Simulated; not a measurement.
# Cl6IPt, r2SCAN: a self-consistent calculation at fixed positions

Program: an electronic-structure code (development build), plane waves with its own PAW datasets. The cell is a known structure type with other elements put in, then strained and with its atoms displaced. It was generated, and needn't be a real material.

## Input

Lengths are in Å, energies in eV and positions fractional. Keys for the starting density, mixing and convergence are left out.

```yaml
crystal:
  lattice:
    - [6.564023, 0.016394, -0.019303]
    - [-3.267814, 5.749554, 0.063641]
    - [-3.295662, 1.970427, 6.392818]
  atoms:
    - { symbol: Cl, position: [0.246481, 0.084181, 0.783681] }
    - { symbol: Cl, position: [0.917506, 0.37494, 0.784571] }
    - { symbol: Cl, position: [0.634859, 0.755393, 0.79061] }
    - { symbol: Cl, position: [0.762776, 0.914197, 0.219289] }
    - { symbol: Cl, position: [0.079553, 0.62202, 0.213386] }
    - { symbol: Cl, position: [0.38259, 0.261664, 0.206395] }
    - { symbol: I, position: [0.50162, 0.494956, 0.504293] }
    - { symbol: Pt, position: [0.006084, 0.001784, 0.00625] }
kpoints:
  mp_grid: { grid: [4, 4, 3], shift: [0.0, 0.0, 0.5] }
magnetization:
  spin_polarized: false
scf:
  occupations: { method: fermi_dirac, width: 0.0353 }
  lower_state_search: "off"
hamiltonian:
  pseudopotentials: { kind: paw }
  xc: r2scan
basis:
  ecutwfc: 500
```

## Result

- Free energy: -26567.3872 eV per cell, -3320.9234 eV per atom (its zero depends on the PAW datasets)
- Energy extrapolated to zero smearing: -26567.3720 eV per cell
- Valence electrons: 77
- k-points at the start of the run: 26
- Spin: not polarised

Electrons near each atom are the smooth valence density's integral over a sphere (radii in Å: Cl 1.28, I 1.40, Pt 1.40). The spheres may overlap, only waves up to 11 Å⁻¹ are summed, and the values aren't ionic charges.

| Atom | Electrons |
|---|---|
| Cl 1 | 6.09 |
| Cl 2 | 6.10 |
| Cl 3 | 6.09 |
| Cl 4 | 6.11 |
| Cl 5 | 6.10 |
| Cl 6 | 6.09 |
| I 7 | 14.70 |
| Pt 8 | 16.74 |

Long-wave Fourier components of the smooth valence density, as its integral over the cell times exp(-iG·r), in electrons:

| h k l | d, Å | Re | Im |
|---|---|---|---|
| 0 0 1 | 6.364 | 9.33 | -0.20 |
| 0 1 0 | 5.484 | 2.62 | -0.61 |
| 1 0 0 | 5.481 | 3.63 | 0.09 |
| 1 -1 -1 | 5.475 | 3.34 | 0.48 |
| 0 1 1 | 4.971 | 30.2 | -0.14 |
| 1 0 -1 | 4.894 | 29.9 | 0.12 |
| 1 -1 0 | 4.857 | 30.9 | -1.14 |
| 1 -1 -2 | 3.683 | 22.7 | 0.84 |
| 1 0 1 | 3.671 | 22.3 | -1.42 |
| 0 1 -1 | 3.641 | 21.9 | 0.45 |
| 1 1 0 | 3.321 | 11.1 | 0.31 |
| 1 -2 -1 | 3.306 | 10.5 | -0.25 |
| 2 -1 -1 | 3.282 | 11.2 | -0.15 |
| 0 1 2 | 3.210 | -0.35 | -0.45 |

This state isn't known to be the ground state.
